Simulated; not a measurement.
# Sr2H2Br2, PBE: a self-consistent calculation at fixed positions

Program: an electronic-structure code (development build), plane waves with its own PAW datasets. The cell is strained, with displaced atoms. It was generated, and needn't be a real material.

## Input

Lengths are in Å, energies in eV and positions fractional. Keys for the starting density, mixing and convergence are left out.

```yaml
crystal:
  lattice:
    - [4.208306, -0.016815, 0.012914]
    - [-0.016815, 4.184029, -0.018105]
    - [0.022131, -0.031026, 7.156777]
  atoms:
    - { symbol: Sr, position: [0.022292, 0.52325, 0.183693] }
    - { symbol: Sr, position: [0.480162, 0.993349, 0.817532] }
    - { symbol: H, position: [0.935649, 0.009223, 0.997483] }
    - { symbol: H, position: [0.507726, 0.50495, 0.027273] }
    - { symbol: Br, position: [0.976542, 0.570029, 0.697685] }
    - { symbol: Br, position: [0.543369, 0.069961, 0.30895] }
kpoints:
  mp_grid: { grid: [4, 4, 3], shift: [0.0, 0.0, 0.0] }
magnetization:
  spin_polarized: false
scf:
  occupations: { method: fermi_dirac, width: 0.0539 }
  lower_state_search: "off"
hamiltonian:
  pseudopotentials: { kind: paw }
  xc: pbe
basis:
  ecutwfc: 420
```

## Result

- Free energy: -12694.0790 eV per cell, -2115.6798 eV per atom (its zero depends on the PAW datasets)
- Energy extrapolated to zero smearing: -12694.0790 eV per cell
- Valence electrons: 36
- k-points at the start of the run: 26
- Spin: not polarised

Electrons near each atom are the smooth valence density's integral over a sphere (radii in Å: Sr 1.40, H 0.66, Br 1.40). The spheres may overlap, only waves up to 11 Å⁻¹ are summed, and the values aren't ionic charges.

| Atom | Electrons |
|---|---|
| Sr 1 | 8.06 |
| Sr 2 | 8.06 |
| H 3 | 0.67 |
| H 4 | 0.67 |
| Br 5 | 6.18 |
| Br 6 | 6.16 |

Long-wave Fourier components of the smooth valence density, as the integral over the cell of the density times exp(-iG·r), in electrons:

| h k l | d, Å | Re | Im |
|---|---|---|---|
| 0 0 1 | 7.157 | 4.77 | -0.11 |
| 1 0 0 | 4.208 | 0.03 | 0.65 |
| 0 1 0 | 4.184 | 0.07 | 1.17 |
| 1 0 1 | 3.637 | 0.39 | -3.68 |
| 0 1 -1 | 3.626 | 2.53 | -3.34 |
| 1 0 -1 | 3.618 | -0.34 | 2.12 |
| 0 1 1 | 3.598 | -2.65 | 4.28 |
| 0 0 2 | 3.578 | -11.4 | 0.04 |
| 1 -1 0 | 2.979 | -12.8 | -2.11 |
| 1 1 0 | 2.955 | -12.1 | 3.37 |
| 1 -1 1 | 2.760 | 0.78 | 1.00 |
| 1 -1 -1 | 2.740 | -1.60 | 0.53 |
| 1 0 2 | 2.734 | -0.51 | -8.56 |
| 1 1 -1 | 2.733 | -2.86 | 0.28 |

This state isn't known to be the ground state.
